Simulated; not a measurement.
# GeAgS4Ba, PBE: a self-consistent calculation at fixed positions

Program: an electronic-structure code (development build), plane waves with its own PAW datasets. The cell is a crystal's, with a point defect. It was generated, and needn't be a real material.

## Input

Lengths are in Å, energies in eV and positions fractional. Keys for the starting density, mixing and convergence are left out.

```yaml
crystal:
  lattice:
    - [-3.31857, 3.406169, 3.839379]
    - [3.52192, -3.379229, 3.989626]
    - [3.3012, 3.36186, -3.816435]
  atoms:
    - { symbol: Ge, position: [0.491521, 0.528905, 0.03112] }
    - { symbol: Ag, position: [0.216541, 0.756462, 0.506134] }
    - { symbol: S, position: [0.534196, 0.551499, 0.361819] }
    - { symbol: S, position: [0.447794, 0.849068, 0.00231] }
    - { symbol: S, position: [0.192622, 0.1433, 0.601446] }
    - { symbol: S, position: [0.854949, 0.476339, 0.043293] }
    - { symbol: Ba, position: [0.975649, 0.986483, 0.004883] }
kpoints:
  mp_grid: { grid: [4, 4, 4], shift: [0.0, 0.5, 0.0] }
magnetization:
  spin_polarized: false
scf:
  occupations: { method: fermi_dirac, width: 0.0205 }
  lower_state_search: "off"
hamiltonian:
  pseudopotentials: { kind: paw }
  xc: pbe
total_charge: 2
basis:
  ecutwfc: 420
```

## Result

- Free energy: -21458.2067 eV per cell, -3065.4581 eV per atom (its zero depends on the PAW datasets)
- Energy extrapolated to zero smearing: -21458.1994 eV per cell
- Valence electrons: 65
- k-points at the start of the run: 32
- Spin: not polarised

Electrons near each atom are the smooth valence density's integral over a sphere (radii in Å: Ge 1.40, Ag 1.40, S 1.32, Ba 1.40). The spheres may overlap, only waves up to 11 Å⁻¹ are summed, and the values aren't ionic charges.

| Atom | Electrons |
|---|---|
| Ge 1 | 13.72 |
| Ag 2 | 17.96 |
| S 3 | 5.53 |
| S 4 | 5.22 |
| S 5 | 5.14 |
| S 6 | 5.13 |
| Ba 7 | 7.28 |

Long-wave Fourier components of the smooth valence density, as its integral over the cell times exp(-iG·r), in electrons:

| h k l | d, Å | Re | Im |
|---|---|---|---|
| 0 1 0 | 5.274 | -7.78 | 19.9 |
| 1 0 0 | 5.136 | -6.40 | -16.5 |
| 0 1 -1 | 5.100 | -9.65 | -16.6 |
| 1 0 -1 | 5.013 | -13.2 | 14.8 |
| 1 -1 0 | 4.816 | 3.90 | -2.13 |
| 0 0 1 | 4.790 | 3.93 | -3.86 |
| 1 1 -1 | 3.911 | -1.43 | -0.75 |
| 1 -1 -1 | 3.408 | 17.2 | 8.92 |
| 1 -1 1 | 3.384 | 18.9 | 3.71 |
| 1 1 0 | 3.092 | 24.7 | -6.89 |
| 0 2 -1 | 3.083 | 26.0 | 7.69 |
| 2 0 -1 | 2.990 | 24.1 | 18.2 |
| 1 1 -2 | 2.970 | 23.8 | -2.17 |
| 1 -2 0 | 2.884 | -7.11 | 11.9 |

This state isn't known to be the ground state.
